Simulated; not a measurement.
# IPtO4Bi2, BLYP: a self-consistent calculation at fixed positions

Program: an electronic-structure code (development build), plane waves with its own PAW datasets. The cell is a known structure type with other elements put in, at an estimated volume. It was generated, and needn't be a real material.

## Input

Lengths are in Å, energies in eV and positions fractional. Keys for the starting density, mixing and convergence are left out.

```yaml
crystal:
  lattice:
    - [3.78253, 0.0, 0.0]
    - [0.0, 3.78253, 0.0]
    - [0.0, 0.0, 9.306317]
  atoms:
    - { symbol: I, position: [0.0, 0.0, 0.5] }
    - { symbol: Pt, position: [0.0, 0.0, 0.0] }
    - { symbol: O, position: [0.5, 0.0, 0.862] }
    - { symbol: O, position: [0.0, 0.5, 0.862] }
    - { symbol: O, position: [0.5, 0.0, 0.138] }
    - { symbol: O, position: [0.0, 0.5, 0.138] }
    - { symbol: Bi, position: [0.5, 0.5, 0.7423] }
    - { symbol: Bi, position: [0.5, 0.5, 0.2577] }
kpoints:
  mp_grid: { grid: [5, 5, 2], shift: [0.5, 0.5, 0.5] }
magnetization:
  spin_polarized: false
scf:
  occupations: { method: cold, width: 0.1135 }
  lower_state_search: "off"
hamiltonian:
  pseudopotentials: { kind: paw }
  xc: blyp
basis:
  ecutwfc: 420
```

## Result

- Free energy: -47201.8247 eV per cell, -5900.2281 eV per atom (its zero depends on the PAW datasets)
- Energy extrapolated to zero smearing: -47201.8277 eV per cell
- Valence electrons: 89
- k-points at the start of the run: 6
- Spin: not polarised

Electrons near each atom are the smooth valence density's integral over a sphere (radii in Å: I 1.40, Pt 1.40, O 0.95, Bi 1.40). The spheres may overlap, only waves up to 11 Å⁻¹ are summed, and the values aren't ionic charges.

| Atom | Electrons |
|---|---|
| I 1 | 15.20 |
| Pt 2 | 16.67 |
| O 3 | 5.66 |
| O 4 | 5.66 |
| O 5 | 5.66 |
| O 6 | 5.66 |
| Bi 7 | 12.86 |
| Bi 8 | 12.86 |

Long-wave Fourier components of the smooth valence density, as its integral over the cell times exp(-iG·r), in electrons:

| h k l | d, Å | Re | Im |
|---|---|---|---|
| 0 0 1 | 9.306 | 14.7 | 0.00 |
| 0 0 2 | 4.653 | 2.39 | 0.00 |
| 0 1 0 | 3.783 | 5.64 | 0.00 |
| 1 0 0 | 3.783 | 5.64 | 0.00 |
| 0 1 1 | 3.504 | 1.69 | 0.00 |
| 0 1 -1 | 3.504 | 1.69 | 0.00 |
| 1 0 1 | 3.504 | 1.69 | 0.00 |
| 1 0 -1 | 3.504 | 1.69 | 0.00 |
| 0 0 3 | 3.102 | -12.5 | 0.00 |
| 0 1 2 | 2.935 | 35.8 | 0.00 |
| 0 1 -2 | 2.935 | 35.8 | 0.00 |
| 1 0 2 | 2.935 | 35.8 | 0.00 |
| 1 0 -2 | 2.935 | 35.8 | 0.00 |
| 1 1 0 | 2.675 | 16.0 | 0.00 |

This state isn't known to be the ground state.
